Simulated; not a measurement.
# Te4Au2I2, a composed functional: a self-consistent calculation at fixed positions

Program: an electronic-structure code (development build), plane waves with its own PAW datasets. The cell is a known structure type with other elements put in, then strained and with its atoms displaced. It was generated, and needn't be a real material.

## Input

Lengths are in Å, energies in eV and positions fractional. Keys for the starting density, mixing and convergence are left out.

```yaml
crystal:
  lattice:
    - [4.250871, 0.004386, 0.007029]
    - [2.118963, -6.23515, 0.015056]
    - [-0.015339, 0.017065, -9.183733]
  atoms:
    - { symbol: Te, position: [0.617822, 0.810069, 0.941416] }
    - { symbol: Te, position: [0.369681, 0.209344, 0.449976] }
    - { symbol: Te, position: [0.395795, 0.227154, 0.054544] }
    - { symbol: Te, position: [0.599863, 0.784825, 0.55578] }
    - { symbol: Au, position: [0.11859, 0.848127, 0.741245] }
    - { symbol: Au, position: [0.930019, 0.174092, 0.252841] }
    - { symbol: I, position: [0.767373, 0.34203, 0.77263] }
    - { symbol: I, position: [0.173319, 0.646386, 0.262721] }
kpoints:
  mp_grid: { grid: [5, 3, 2], shift: [0.5, 0.5, 0.5] }
magnetization:
  spin_polarized: false
scf:
  occupations: { method: fermi_dirac }
  lower_state_search: "off"
hamiltonian:
  pseudopotentials: { kind: paw }
  xc:
    exchange: { pbe: { weight: 1.0, kappa: 0.57, mu: 0.2217 } }
    correlation: pbesol
basis:
  ecutwfc: 420
```

## Result

- Free energy: -69291.1513 eV per cell, -8661.3939 eV per atom (its zero depends on the PAW datasets)
- Energy extrapolated to zero smearing: -69291.1179 eV per cell
- Valence electrons: 136
- k-points at the start of the run: 15
- Spin: not polarised

Electrons near each atom are the smooth valence density's integral over a sphere (radii in Å: Te 1.40, Au 1.40, I 1.40). The spheres may overlap, only waves up to 11 Å⁻¹ are summed, and the values aren't ionic charges.

| Atom | Electrons |
|---|---|
| Te 1 | 14.01 |
| Te 2 | 14.02 |
| Te 3 | 13.99 |
| Te 4 | 14.04 |
| Au 5 | 17.84 |
| Au 6 | 17.80 |
| I 7 | 15.06 |
| I 8 | 15.06 |

Long-wave Fourier components of the smooth valence density, as its integral over the cell times exp(-iG·r), in electrons:

| h k l | d, Å | Re | Im |
|---|---|---|---|
| 0 0 1 | 9.184 | -0.55 | 0.72 |
| 0 1 0 | 6.237 | 13.8 | -2.54 |
| 0 1 -1 | 5.169 | 20.7 | -7.58 |
| 0 1 1 | 5.151 | -21.8 | 0.03 |
| 0 0 2 | 4.592 | -18.4 | 4.51 |
| 1 0 0 | 4.026 | -4.14 | -3.18 |
| 1 1 0 | 4.021 | 3.00 | -1.56 |
| 0 1 -2 | 3.704 | 5.07 | 1.81 |
| 0 1 2 | 3.691 | 9.81 | -1.75 |
| 1 0 -1 | 3.690 | 15.2 | 12.3 |
| 1 1 -1 | 3.689 | -15.0 | -3.18 |
| 1 0 1 | 3.685 | -17.7 | -2.14 |
| 1 1 1 | 3.678 | 15.5 | 8.37 |
| 0 2 0 | 3.119 | -51.4 | 4.26 |

This state isn't known to be the ground state.
